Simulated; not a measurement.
# Pd5I2Al, r2SCAN +U: a self-consistent calculation at fixed positions

Program: an electronic-structure code (development build), plane waves with its own PAW datasets. The cell is a slab in vacuum. It was generated, and needn't be a real material.

## Input

Lengths are in Å, energies in eV and positions fractional. Keys for the starting density, mixing and convergence are left out.

```yaml
crystal:
  lattice:
    - [4.190875, 0.0, 0.0]
    - [-2.113812, -11.895507, 0.0]
    - [0.0, 0.0, 14.194658]
  atoms:
    - { symbol: Pd, position: [0.029379, 0.061518, 0.086533] }
    - { symbol: I, position: [0.90887, 0.809882, 0.228509] }
    - { symbol: I, position: [0.258825, 0.517034, 0.207014] }
    - { symbol: Pd, position: [0.929603, 0.842812, 0.02994] }
    - { symbol: Pd, position: [0.478547, 0.936716, 0.15786] }
    - { symbol: Pd, position: [0.1554, 0.293151, 0.144342] }
    - { symbol: Pd, position: [0.596984, 0.191866, 0.025736] }
    - { symbol: Al, position: [0.60365, 0.159951, 0.220533] }
kpoints:
  mp_grid: { grid: [4, 2, 1], shift: [0.5, 0.0, 0.0] }
magnetization:
  spin_polarized: false
scf:
  occupations: { method: fermi_dirac, width: 0.056 }
  lower_state_search: "off"
hamiltonian:
  pseudopotentials: { kind: paw }
  xc: r2scan
  hubbard:
    projectors: all-electron-ortho-atomic
    sites: [{ species: Pd, l: d, u_eff: 0.8 }]
basis:
  ecutwfc: 500
```

## Result

- Free energy: -50519.0323 eV per cell, -6314.8790 eV per atom (its zero depends on the PAW datasets)
- Energy extrapolated to zero smearing: -50518.9863 eV per cell
- Valence electrons: 127
- k-points at the start of the run: 4
- Spin: not polarised

Electrons near each atom are the smooth valence density's integral over a sphere (radii in Å: Pd 1.40, I 1.40, Al 1.40). The spheres may overlap, only waves up to 11 Å⁻¹ are summed, and the values aren't ionic charges.

| Atom | Electrons |
|---|---|
| Pd 1 | 17.16 |
| I 2 | 15.01 |
| I 3 | 14.99 |
| Pd 4 | 17.03 |
| Pd 5 | 17.14 |
| Pd 6 | 17.05 |
| Pd 7 | 17.06 |
| Al 8 | 1.61 |

Eigenvalues of the Hubbard occupation matrices (for one spin):

- Pd 1 4d: 0.86 0.91 0.97 0.98 0.99
- Pd 4 4d: 0.89 0.97 0.97 0.99 0.99
- Pd 5 4d: 0.81 0.93 0.98 0.99 0.99
- Pd 6 4d: 0.90 0.93 0.94 0.95 0.99
- Pd 7 4d: 0.90 0.95 0.96 0.97 0.99

Long-wave Fourier components of the smooth valence density, as its integral over the cell times exp(-iG·r), in electrons:

| h k l | d, Å | Re | Im |
|---|---|---|---|
| 0 0 1 | 14.195 | 77.4 | -79.0 |
| 0 1 0 | 11.896 | 34.4 | -3.67 |
| 0 1 1 | 9.117 | 35.1 | -24.0 |
| 0 1 -1 | 9.117 | 27.8 | 0.48 |
| 0 0 2 | 7.097 | -1.67 | -70.2 |
| 0 1 2 | 6.095 | 11.4 | -38.3 |
| 0 1 -2 | 6.095 | 32.9 | 5.68 |
| 0 2 0 | 5.948 | -6.02 | 17.6 |
| 0 2 1 | 5.486 | 8.36 | 1.68 |
| 0 2 -1 | 5.486 | -24.2 | 9.56 |
| 0 0 3 | 4.732 | -19.3 | -15.9 |
| 0 2 2 | 4.559 | -3.17 | -17.4 |
| 0 2 -2 | 4.559 | -23.4 | -8.16 |
| 0 1 3 | 4.396 | -13.2 | -24.1 |

This state isn't known to be the ground state.
